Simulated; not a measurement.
# Tm3SiMn3Ga2, r2SCAN: a self-consistent calculation at fixed positions

Program: an electronic-structure code (development build), plane waves with its own PAW datasets. The cell is strained, with displaced atoms. It was generated, and needn't be a real material.

## Input

Lengths are in Å, energies in eV and positions fractional. Keys for the starting density, mixing and convergence are left out.

```yaml
crystal:
  lattice:
    - [3.359019, 5.747106, 0.039797]
    - [-3.347151, 5.740254, 0.005629]
    - [0.020819, 0.01598, 4.086653]
  atoms:
    - { symbol: Tm, position: [0.59047, 0.414609, 0.485331] }
    - { symbol: Tm, position: [0.456728, 0.985534, 0.446451] }
    - { symbol: Tm, position: [0.998017, 0.57662, 0.530933] }
    - { symbol: Si, position: [0.989637, 0.993798, 0.473832] }
    - { symbol: Mn, position: [0.254097, 0.753476, 0.049071] }
    - { symbol: Mn, position: [0.757849, 0.000359, 0.004012] }
    - { symbol: Mn, position: [0.990391, 0.230279, 0.028642] }
    - { symbol: Ga, position: [0.345385, 0.288634, 0.97098] }
    - { symbol: Ga, position: [0.688161, 0.640322, 0.024593] }
kpoints:
  mp_grid: { grid: [3, 3, 5], shift: [0.0, 0.0, 0.0] }
magnetization:
  spin_polarized: false
scf:
  occupations: { method: gaussian, width: 0.0364 }
  lower_state_search: standard
hamiltonian:
  pseudopotentials: { kind: paw }
  xc: r2scan
basis:
  ecutwfc: 500
```

## Result

- Free energy: -58694.5958 eV per cell, -6521.6218 eV per atom (its zero depends on the PAW datasets)
- Energy extrapolated to zero smearing: -58694.5840 eV per cell
- Valence electrons: 144
- k-points at the start of the run: 23
- Spin: not polarised

Electrons near each atom are the smooth valence density's integral over a sphere (radii in Å: Tm 1.40, Si 1.40, Mn 1.40, Ga 1.40). The spheres may overlap, only waves up to 11 Å⁻¹ are summed, and the values aren't ionic charges.

| Atom | Electrons |
|---|---|
| Tm 1 | 21.05 |
| Tm 2 | 21.10 |
| Tm 3 | 21.01 |
| Si 4 | 3.57 |
| Mn 5 | 14.40 |
| Mn 6 | 14.64 |
| Mn 7 | 14.57 |
| Ga 8 | 12.41 |
| Ga 9 | 12.54 |

Long-wave Fourier components of the smooth valence density, as its integral over the cell times exp(-iG·r), in electrons:

| h k l | d, Å | Re | Im |
|---|---|---|---|
| 1 0 0 | 5.796 | -10.7 | 7.94 |
| 0 1 0 | 5.786 | -7.13 | -1.28 |
| 1 1 0 | 5.744 | -10.6 | -0.38 |
| 0 0 1 | 4.086 | 1.12 | -10.6 |
| 1 0 1 | 3.360 | 12.8 | 4.44 |
| 1 -1 0 | 3.353 | -13.9 | -9.92 |
| 0 1 -1 | 3.345 | 13.5 | 4.66 |
| 1 1 1 | 3.342 | 5.60 | -6.68 |
| 0 1 1 | 3.330 | 18.5 | -10.1 |
| 2 1 0 | 3.328 | -3.91 | 6.52 |
| 1 2 0 | 3.322 | -9.76 | -3.59 |
| 1 0 -1 | 3.320 | 14.4 | -10.1 |
| 1 1 -1 | 3.317 | 21.4 | 0.85 |
| 2 0 0 | 2.898 | 16.3 | -0.70 |

This state isn't known to be the ground state.
